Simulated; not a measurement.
# Ga4Co4, r2SCAN: a self-consistent calculation at fixed positions

Program: an electronic-structure code (development build), plane waves with its own PAW datasets. The cell is strained, with displaced atoms. It was generated, and needn't be a real material.

## Input

Lengths are in Å, energies in eV and positions fractional. Keys for the starting density, mixing and convergence are left out.

```yaml
crystal:
  lattice:
    - [5.848986, 2.965484, -0.029753]
    - [0.078656, 5.773658, -0.131018]
    - [0.017878, -0.065509, 2.979135]
  atoms:
    - { symbol: Ga, position: [0.26361, 0.099599, 0.4782] }
    - { symbol: Ga, position: [0.225551, 0.687354, 0.585673] }
    - { symbol: Ga, position: [0.715559, 0.380213, 0.462838] }
    - { symbol: Ga, position: [0.765861, 0.866098, 0.56839] }
    - { symbol: Co, position: [0.000335, 0.003653, 0.014744] }
    - { symbol: Co, position: [0.990688, 0.449698, 0.953384] }
    - { symbol: Co, position: [0.480807, 0.238539, 0.051399] }
    - { symbol: Co, position: [0.505725, 0.763164, 0.043689] }
kpoints:
  mp_grid: { grid: [3, 4, 6], shift: [0.0, 0.0, 0.5] }
magnetization:
  spin_polarized: false
scf:
  occupations: { method: gaussian, width: 0.1505 }
  lower_state_search: "off"
hamiltonian:
  pseudopotentials: { kind: paw }
  xc: r2scan
basis:
  ecutwfc: 500
```

## Result

- Free energy: -35686.6673 eV per cell, -4460.8334 eV per atom (its zero depends on the PAW datasets)
- Energy extrapolated to zero smearing: -35686.6342 eV per cell
- Valence electrons: 120
- k-points at the start of the run: 36
- Spin: not polarised

Electrons near each atom are the smooth valence density's integral over a sphere (radii in Å: Ga 1.40, Co 1.39). The spheres may overlap, only waves up to 11 Å⁻¹ are summed, and the values aren't ionic charges.

| Atom | Electrons |
|---|---|
| Ga 1 | 12.68 |
| Ga 2 | 12.52 |
| Ga 3 | 12.38 |
| Ga 4 | 12.35 |
| Co 5 | 17.15 |
| Co 6 | 16.78 |
| Co 7 | 16.78 |
| Co 8 | 17.07 |

Long-wave Fourier components of the smooth valence density, as its integral over the cell times exp(-iG·r), in electrons:

| h k l | d, Å | Re | Im |
|---|---|---|---|
| 1 0 0 | 5.808 | -0.45 | -0.59 |
| 1 1 0 | 5.224 | 0.26 | -6.93 |
| 0 1 0 | 5.110 | 7.22 | -0.62 |
| 2 1 0 | 3.256 | 2.79 | -2.76 |
| 1 -1 0 | 3.174 | -1.04 | -4.79 |
| 0 0 1 | 2.977 | 15.0 | 0.14 |
| 2 0 0 | 2.904 | 15.2 | 0.30 |
| 1 2 0 | 2.884 | 12.5 | 9.88 |
| 1 0 1 | 2.663 | 2.19 | 10.4 |
| 1 0 -1 | 2.635 | 0.18 | -11.3 |
| 1 1 -1 | 2.626 | 0.61 | -0.47 |
| 0 1 -1 | 2.625 | 7.81 | -1.79 |
| 2 2 0 | 2.612 | 2.93 | 5.34 |
| 0 2 0 | 2.555 | -5.61 | 9.36 |

This state isn't known to be the ground state.
